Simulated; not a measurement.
# P3BTb, r2SCAN: a self-consistent calculation at fixed positions

Program: an electronic-structure code (development build), plane waves with its own PAW datasets. The cell is a known structure type with other elements put in, then strained and with its atoms displaced. It was generated, and needn't be a real material.

## Input

Lengths are in Å, energies in eV and positions fractional. Keys for the starting density, mixing and convergence are left out.

```yaml
crystal:
  lattice:
    - [4.448482, -0.029441, 0.03782]
    - [-0.029441, 4.42731, -0.010874]
    - [0.03782, -0.010874, 4.453747]
  atoms:
    - { symbol: P, position: [0.011648, 0.471734, 0.508416] }
    - { symbol: P, position: [0.547116, 0.080985, 0.51629] }
    - { symbol: P, position: [0.484699, 0.487975, 0.965773] }
    - { symbol: B, position: [0.517278, 0.431997, 0.560285] }
    - { symbol: Tb, position: [0.980162, 0.984081, 0.99009] }
kpoints:
  mp_grid: { grid: [4, 4, 4], shift: [0.0, 0.0, 0.0] }
magnetization:
  spin_polarized: false
scf:
  occupations: { method: tetrahedron }
  lower_state_search: standard
hamiltonian:
  pseudopotentials: { kind: paw }
  xc: r2scan
basis:
  ecutwfc: 500
```

## Result

- Free energy: -12383.5135 eV per cell, -2476.7027 eV per atom (its zero depends on the PAW datasets)
- Valence electrons: 37
- k-points at the start of the run: 36
- Spin: not polarised

Electrons near each atom are the smooth valence density's integral over a sphere (radii in Å: P 1.39, B 1.15, Tb 1.40). The spheres may overlap, only waves up to 11 Å⁻¹ are summed, and the values aren't ionic charges.

| Atom | Electrons |
|---|---|
| P 1 | 4.43 |
| P 2 | 5.05 |
| P 3 | 4.67 |
| B 4 | 3.55 |
| Tb 5 | 16.72 |

Long-wave Fourier components of the smooth valence density, as its integral over the cell times exp(-iG·r), in electrons:

| h k l | d, Å | Re | Im |
|---|---|---|---|
| 0 0 1 | 4.453 | 9.46 | 2.87 |
| 1 0 0 | 4.448 | 9.37 | 2.47 |
| 0 1 0 | 4.427 | 9.11 | -1.75 |
| 1 0 1 | 3.174 | 11.1 | 0.37 |
| 1 -1 0 | 3.159 | 11.4 | -0.34 |
| 0 1 -1 | 3.147 | 11.1 | 3.10 |
| 0 1 1 | 3.132 | 11.7 | 2.81 |
| 1 0 -1 | 3.121 | 11.4 | 1.03 |
| 1 1 0 | 3.117 | 11.6 | 4.70 |
| 1 -1 1 | 2.595 | 13.1 | 1.99 |
| 1 1 1 | 2.564 | 11.5 | 2.48 |
| 1 -1 -1 | 2.558 | 12.4 | -0.28 |
| 1 1 -1 | 2.543 | 12.2 | 0.15 |
| 0 0 2 | 2.227 | 11.1 | 0.51 |

This state isn't known to be the ground state.
